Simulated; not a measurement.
# Ta2O7SrLi2, a composed functional: a self-consistent calculation at fixed positions

Program: an electronic-structure code (development build), plane waves with its own PAW datasets. The cell is disordered. It was generated, and needn't be a real material.

## Input

Lengths are in Å, energies in eV and positions fractional. Keys for the starting density, mixing and convergence are left out.

```yaml
crystal:
  lattice:
    - [5.705582, 0.419071, -0.832471]
    - [0.445412, 5.27851, -0.609539]
    - [-0.099616, -0.41932, 5.10078]
  atoms:
    - { symbol: Ta, position: [0.142419, 0.539067, 0.793272] }
    - { symbol: Ta, position: [0.536883, 0.985332, 0.285591] }
    - { symbol: O, position: [0.900673, 0.050189, 0.617451] }
    - { symbol: O, position: [0.238389, 0.793058, 0.469964] }
    - { symbol: O, position: [0.290839, 0.005161, 0.787838] }
    - { symbol: O, position: [0.264319, 0.440904, 0.229741] }
    - { symbol: O, position: [0.76846, 0.52391, 0.904756] }
    - { symbol: O, position: [0.473804, 0.485144, 0.504158] }
    - { symbol: Sr, position: [0.001023, 0.092395, 0.120855] }
    - { symbol: O, position: [0.547495, 0.772093, 0.825016] }
    - { symbol: Li, position: [0.560502, 0.225521, 0.805668] }
    - { symbol: Li, position: [0.929187, 0.635253, 0.30064] }
kpoints:
  mp_grid: { grid: [3, 4, 4], shift: [0.0, 0.0, 0.0] }
magnetization:
  spin_polarized: false
scf:
  occupations: { method: tetrahedron }
  lower_state_search: "off"
hamiltonian:
  pseudopotentials: { kind: paw }
  xc: { exchange: rpw86, correlation: lda }
basis:
  ecutwfc: 420
```

## Result

- Free energy: -28271.3649 eV per cell, -2355.9471 eV per atom (its zero depends on the PAW datasets)
- Valence electrons: 84
- k-points at the start of the run: 26
- Spin: not polarised

Electrons near each atom are the smooth valence density's integral over a sphere (radii in Å: Ta 1.40, O 0.95, Sr 1.40, Li 1.40). The spheres may overlap, only waves up to 11 Å⁻¹ are summed, and the values aren't ionic charges.

| Atom | Electrons |
|---|---|
| Ta 1 | 10.75 |
| Ta 2 | 10.77 |
| O 3 | 5.51 |
| O 4 | 5.51 |
| O 5 | 5.52 |
| O 6 | 5.55 |
| O 7 | 5.56 |
| O 8 | 5.44 |
| Sr 9 | 8.25 |
| O 10 | 5.46 |
| Li 11 | 3.13 |
| Li 12 | 3.20 |

Long-wave Fourier components of the smooth valence density, as its integral over the cell times exp(-iG·r), in electrons:

| h k l | d, Å | Re | Im |
|---|---|---|---|
| 1 0 0 | 5.640 | -2.91 | -10.5 |
| 0 1 0 | 5.175 | 2.26 | 5.67 |
| 0 0 1 | 4.970 | -0.14 | 5.43 |
| 1 1 0 | 4.116 | 0.17 | 0.91 |
| 1 0 -1 | 4.018 | 5.04 | 1.33 |
| 0 1 -1 | 3.941 | 1.46 | 3.82 |
| 1 1 -1 | 3.625 | -16.0 | -11.2 |
| 1 -1 0 | 3.569 | -5.05 | 8.52 |
| 1 0 1 | 3.494 | 5.46 | 6.63 |
| 0 1 1 | 3.310 | -6.62 | -9.02 |
| 1 -1 1 | 2.942 | 4.45 | -2.88 |
| 1 -1 -1 | 2.857 | -2.99 | 0.12 |
| 1 1 1 | 2.852 | -4.06 | -4.04 |
| 2 0 0 | 2.820 | 3.26 | -2.35 |

This state isn't known to be the ground state.
